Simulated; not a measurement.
# Cs2Pd4F10, PBE: a self-consistent calculation at fixed positions

Program: an electronic-structure code (development build), plane waves with its own PAW datasets. The cell is disordered. It was generated, and needn't be a real material.

## Input

Lengths are in Å, energies in eV and positions fractional. Keys for the starting density, mixing and convergence are left out.

```yaml
crystal:
  lattice:
    - [6.143979, -0.220335, 0.885289]
    - [-0.410225, 6.669369, 0.577256]
    - [-0.539511, -1.186136, 7.372631]
  atoms:
    - { symbol: Cs, position: [0.6479, 0.461786, 0.302294] }
    - { symbol: Cs, position: [0.070647, 0.651933, 0.717487] }
    - { symbol: Pd, position: [0.568829, 0.91808, 0.093172] }
    - { symbol: Pd, position: [0.359443, 0.286899, 0.91705] }
    - { symbol: Pd, position: [0.091185, 0.136005, 0.224528] }
    - { symbol: Pd, position: [0.302906, 0.116446, 0.556375] }
    - { symbol: F, position: [0.183681, 0.491929, 0.186266] }
    - { symbol: F, position: [0.597379, 0.773254, 0.682385] }
    - { symbol: F, position: [0.626557, 0.577529, 0.918836] }
    - { symbol: F, position: [0.526596, 0.506674, 0.704487] }
    - { symbol: F, position: [0.740274, 0.977915, 0.807655] }
    - { symbol: F, position: [0.215342, 0.848791, 0.344553] }
    - { symbol: F, position: [0.945344, 0.131597, 0.685256] }
    - { symbol: F, position: [0.447573, 0.965705, 0.803855] }
    - { symbol: F, position: [0.007992, 0.365033, 0.019339] }
    - { symbol: F, position: [0.223354, 0.739293, 0.096828] }
kpoints:
  mp_grid: { grid: [3, 3, 3], shift: [0.0, 0.5, 0.0] }
magnetization:
  spin_polarized: false
scf:
  occupations: { method: fermi_dirac }
  lower_state_search: "off"
hamiltonian:
  pseudopotentials: { kind: paw }
  xc: pbe
basis:
  ecutwfc: 420
```

## Result

- Free energy: -47293.1483 eV per cell, -2955.8218 eV per atom (its zero depends on the PAW datasets)
- Energy extrapolated to zero smearing: -47292.7835 eV per cell
- Valence electrons: 160
- k-points at the start of the run: 14
- Spin: not polarised

Electrons near each atom are the smooth valence density's integral over a sphere (radii in Å: Cs 1.40, Pd 1.40, F 0.96). The spheres may overlap, only waves up to 11 Å⁻¹ are summed, and the values aren't ionic charges.

| Atom | Electrons |
|---|---|
| Cs 1 | 6.68 |
| Cs 2 | 6.69 |
| Pd 3 | 16.74 |
| Pd 4 | 16.79 |
| Pd 5 | 16.80 |
| Pd 6 | 16.80 |
| F 7 | 6.55 |
| F 8 | 6.53 |
| F 9 | 6.57 |
| F 10 | 6.55 |
| F 11 | 6.52 |
| F 12 | 6.57 |
| F 13 | 6.52 |
| F 14 | 6.60 |
| F 15 | 6.59 |
| F 16 | 6.54 |

Long-wave Fourier components of the smooth valence density, as its integral over the cell times exp(-iG·r), in electrons:

| h k l | d, Å | Re | Im |
|---|---|---|---|
| 0 0 1 | 7.451 | 25.8 | 7.13 |
| 0 1 0 | 6.670 | 20.7 | -12.7 |
| 1 0 0 | 6.175 | -19.4 | -30.1 |
| 0 1 -1 | 5.132 | -8.20 | 2.12 |
| 1 0 1 | 4.925 | -24.0 | -16.5 |
| 0 1 1 | 4.822 | -8.97 | -0.93 |
| 1 -1 0 | 4.721 | 17.0 | 7.99 |
| 1 0 -1 | 4.600 | 4.42 | 26.1 |
| 1 1 0 | 4.363 | -23.1 | -21.0 |
| 1 -1 1 | 4.176 | -2.67 | 34.8 |
| 1 -1 -1 | 3.823 | -10.3 | 11.8 |
| 1 1 1 | 3.779 | -26.4 | 2.05 |
| 1 1 -1 | 3.752 | -1.76 | 21.3 |
| 0 0 2 | 3.726 | -15.2 | -17.8 |

This state isn't known to be the ground state.
